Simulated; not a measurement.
# Ti2Pb2O6, r2SCAN: a self-consistent calculation at fixed positions

Program: an electronic-structure code (development build), plane waves with its own PAW datasets. The cell matches entry 1525905 of the Crystallography Open Database, at 1.010 times its volume per atom.

## Input

Lengths are in Å, energies in eV and positions fractional. Keys for the starting density, mixing and convergence are left out.

```yaml
crystal:
  lattice:
    - [3.91382919, 0.0, 0.0]
    - [0.0, 3.91382919, 0.0]
    - [0.0, 0.0, 8.33079963]
  atoms:
    - { symbol: Ti, position: [0.0, 0.0, 0.01685] }
    - { symbol: Ti, position: [0.0, 0.0, 0.51685] }
    - { symbol: Pb, position: [0.5, 0.5, 0.25] }
    - { symbol: Pb, position: [0.5, 0.5, 0.75] }
    - { symbol: O, position: [0.0, 0.0, 0.3044] }
    - { symbol: O, position: [0.0, 0.0, 0.8044] }
    - { symbol: O, position: [0.5, 0.0, 0.05615] }
    - { symbol: O, position: [0.5, 0.0, 0.55615] }
    - { symbol: O, position: [0.0, 0.5, 0.05615] }
    - { symbol: O, position: [0.0, 0.5, 0.55615] }
kpoints:
  mp_grid: { grid: [5, 5, 2], shift: [0.0, 0.0, 0.5] }
magnetization:
  spin_polarized: true
scf:
  occupations: { method: cold, width: 0.1021 }
hamiltonian:
  pseudopotentials: { kind: paw }
  xc: r2scan
basis:
  ecutwfc: 500
```

## Result

- Free energy: -32271.7743 eV per cell, -3227.1774 eV per atom (its zero depends on the PAW datasets)
- Energy extrapolated to zero smearing: -32271.7743 eV per cell
- Valence electrons: 88
- k-points at the start of the run: 6
- Spin: collinear, with every site's spin moment under 0.01 μB

Electrons near each atom are the smooth valence density's integral over a sphere (radii in Å: Ti 1.40, Pb 1.40, O 0.95). The spheres may overlap, only waves up to 11 Å⁻¹ are summed, and the values aren't ionic charges.

| Atom | Electrons |
|---|---|
| Ti 1 | 11.95 |
| Ti 2 | 11.95 |
| Pb 3 | 11.81 |
| Pb 4 | 11.81 |
| O 5 | 5.73 |
| O 6 | 5.73 |
| O 7 | 5.74 |
| O 8 | 5.74 |
| O 9 | 5.74 |
| O 10 | 5.74 |

Long-wave Fourier components of the smooth valence density, as its integral over the cell times exp(-iG·r), in electrons:

| h k l | d, Å | Re | Im |
|---|---|---|---|
| 0 0 2 | 4.165 | 5.71 | -10.5 |
| 0 1 0 | 3.914 | 8.65 | 0.00 |
| 1 0 0 | 3.914 | 8.65 | 0.00 |
| 0 1 2 | 2.852 | 20.8 | 2.62 |
| 0 1 -2 | 2.852 | 20.8 | -2.62 |
| 1 0 2 | 2.852 | 20.8 | 2.62 |
| 1 0 -2 | 2.852 | 20.8 | -2.62 |
| 1 1 0 | 2.768 | 18.4 | 0.00 |
| 1 -1 0 | 2.768 | 18.4 | 0.00 |
| 1 1 2 | 2.305 | -16.5 | 11.8 |
| 1 1 -2 | 2.305 | -16.5 | -11.8 |
| 1 -1 2 | 2.305 | -16.5 | 11.8 |
| 1 -1 -2 | 2.305 | -16.5 | -11.8 |
| 0 0 4 | 2.083 | 21.6 | -23.2 |

This state isn't known to be the ground state.
